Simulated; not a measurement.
# Bi2Ba4Sb4, PBE: a self-consistent calculation at fixed positions

Program: an electronic-structure code (development build), plane waves with its own PAW datasets. The cell is strained, with displaced atoms. It was generated, and needn't be a real material.

## Input

Lengths are in Å, energies in eV and positions fractional. Keys for the starting density, mixing and convergence are left out.

```yaml
crystal:
  lattice:
    - [2.345635, 3.552786, 4.886674]
    - [4.888568, -7.266344, 0.029135]
    - [2.470035, 3.668018, -5.036505]
  atoms:
    - { symbol: Bi, position: [0.987298, 0.001675, 0.006106] }
    - { symbol: Bi, position: [0.499346, 0.48331, 0.49181] }
    - { symbol: Ba, position: [0.960882, 0.243902, 0.527362] }
    - { symbol: Ba, position: [0.48119, 0.751266, 0.022775] }
    - { symbol: Ba, position: [0.53199, 0.252277, 0.966578] }
    - { symbol: Ba, position: [0.030979, 0.737185, 0.458576] }
    - { symbol: Sb, position: [0.0939, 0.409848, 0.094346] }
    - { symbol: Sb, position: [0.617588, 0.912454, 0.606163] }
    - { symbol: Sb, position: [0.388318, 0.103901, 0.390566] }
    - { symbol: Sb, position: [0.910454, 0.599128, 0.892919] }
kpoints:
  mp_grid: { grid: [3, 3, 3], shift: [0.0, 0.0, 0.0] }
magnetization:
  spin_polarized: false
scf:
  occupations: { method: fermi_dirac }
  lower_state_search: "off"
hamiltonian:
  pseudopotentials: { kind: paw }
  xc: pbe
basis:
  ecutwfc: 420
```

## Result

- Free energy: -74537.3471 eV per cell, -7453.7347 eV per atom (its zero depends on the PAW datasets)
- Energy extrapolated to zero smearing: -74537.2833 eV per cell
- Valence electrons: 130
- k-points at the start of the run: 14
- Spin: not polarised

Electrons near each atom are the smooth valence density's integral over a sphere (radii in Å: Bi 1.40, Ba 1.40, Sb 1.40). The spheres may overlap, only waves up to 11 Å⁻¹ are summed, and the values aren't ionic charges.

| Atom | Electrons |
|---|---|
| Bi 1 | 12.84 |
| Bi 2 | 12.83 |
| Ba 3 | 7.40 |
| Ba 4 | 7.39 |
| Ba 5 | 7.39 |
| Ba 6 | 7.38 |
| Sb 7 | 13.19 |
| Sb 8 | 13.15 |
| Sb 9 | 13.16 |
| Sb 10 | 13.19 |

Long-wave Fourier components of the smooth valence density, as its integral over the cell times exp(-iG·r), in electrons:

| h k l | d, Å | Re | Im |
|---|---|---|---|
| 0 1 0 | 8.099 | -0.45 | -2.12 |
| 0 0 1 | 6.345 | 0.82 | -0.66 |
| 1 0 0 | 6.136 | 2.07 | 2.01 |
| 0 1 -1 | 5.917 | 3.48 | 2.11 |
| 1 -1 0 | 5.783 | 2.73 | -0.25 |
| 1 0 -1 | 4.959 | 47.6 | -0.06 |
| 0 1 1 | 4.402 | -19.6 | 2.16 |
| 1 1 0 | 4.315 | -19.8 | 4.54 |
| 1 -1 1 | 4.305 | -3.69 | 0.94 |
| 1 -1 -1 | 4.244 | -0.02 | 3.68 |
| 1 1 -1 | 4.215 | 0.32 | -0.02 |
| 0 2 0 | 4.049 | 15.6 | -0.37 |
| 1 0 1 | 4.011 | 11.2 | 0.50 |
| 0 2 -1 | 3.991 | 1.30 | -0.30 |

This state isn't known to be the ground state.
